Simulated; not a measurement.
# Sc4Pt6Si4, PBEsol: a self-consistent calculation at fixed positions

Program: an electronic-structure code (development build), plane waves with its own PAW datasets. The cell is a slab in vacuum. It was generated, and needn't be a real material.

## Input

Lengths are in Å, energies in eV and positions fractional. Keys for the starting density, mixing and convergence are left out.

```yaml
crystal:
  lattice:
    - [9.285336, 0.0, 0.0]
    - [-0.022632, -3.970372, 0.0]
    - [0.0, 0.0, 22.85687871]
  atoms:
    - { symbol: Sc, position: [0.807872, 0.984917, 0.3718793] }
    - { symbol: Sc, position: [0.176329, 0.993907, 0.43566541] }
    - { symbol: Sc, position: [0.682351, 0.006887, 0.51279291] }
    - { symbol: Sc, position: [0.338785, 0.003075, 0.57488004] }
    - { symbol: Pt, position: [0.60648, 0.526796, 0.60009431] }
    - { symbol: Pt, position: [0.410352, 0.510661, 0.48778678] }
    - { symbol: Pt, position: [0.917954, 0.491447, 0.45347551] }
    - { symbol: Pt, position: [0.095763, 0.533963, 0.6281207] }
    - { symbol: Pt, position: [0.00987, 0.991611, 0.5449658] }
    - { symbol: Pt, position: [0.50332, 0.03004, 0.40450005] }
    - { symbol: Si, position: [0.849323, 0.540558, 0.57079984] }
    - { symbol: Si, position: [0.172987, 0.505007, 0.51956729] }
    - { symbol: Si, position: [0.642645, 0.531173, 0.42366611] }
    - { symbol: Si, position: [0.37538, 0.542273, 0.38120139] }
kpoints:
  mp_grid: { grid: [2, 5, 1], shift: [0.5, 0.5, 0.0] }
magnetization:
  spin_polarized: false
scf:
  occupations: { method: fermi_dirac }
  lower_state_search: "off"
hamiltonian:
  pseudopotentials: { kind: paw }
  xc: pbesol
efield:
  axis: 3
  dipole_correction: true
basis:
  ecutwfc: 420
```

## Result

- Free energy: -85238.9949 eV per cell, -6088.4996 eV per atom (its zero depends on the PAW datasets)
- Energy extrapolated to zero smearing: -85238.8450 eV per cell
- Valence electrons: 168
- k-points at the start of the run: 5
- Spin: not polarised

Electrons near each atom are the smooth valence density's integral over a sphere (radii in Å: Sc 1.40, Pt 1.40, Si 1.40). The spheres may overlap, only waves up to 11 Å⁻¹ are summed, and the values aren't ionic charges.

| Atom | Electrons |
|---|---|
| Sc 1 | 9.43 |
| Sc 2 | 9.43 |
| Sc 3 | 9.48 |
| Sc 4 | 9.37 |
| Pt 5 | 16.86 |
| Pt 6 | 17.14 |
| Pt 7 | 16.85 |
| Pt 8 | 16.78 |
| Pt 9 | 17.08 |
| Pt 10 | 17.32 |
| Si 11 | 3.52 |
| Si 12 | 3.73 |
| Si 13 | 3.74 |
| Si 14 | 3.57 |

Long-wave Fourier components of the smooth valence density, as its integral over the cell times exp(-iG·r), in electrons:

| h k l | d, Å | Re | Im |
|---|---|---|---|
| 0 0 1 | 22.857 | -145 | 3.18 |
| 0 0 2 | 11.428 | 88.8 | -3.86 |
| 1 0 0 | 9.285 | -1.44 | 0.51 |
| 1 0 1 | 8.602 | 9.43 | 10.1 |
| 1 0 -1 | 8.602 | -6.34 | -10.1 |
| 0 0 3 | 7.619 | -25.9 | 1.16 |
| 1 0 2 | 7.207 | -11.1 | -15.3 |
| 1 0 -2 | 7.207 | 8.90 | 12.6 |
| 1 0 3 | 5.890 | 3.72 | 13.0 |
| 1 0 -3 | 5.890 | -6.10 | -7.07 |
| 0 0 4 | 5.714 | -17.5 | 3.55 |
| 1 0 4 | 4.867 | 8.74 | -5.70 |
| 1 0 -4 | 4.867 | 1.58 | -2.07 |
| 2 0 0 | 4.643 | 27.8 | -4.27 |

This state isn't known to be the ground state.
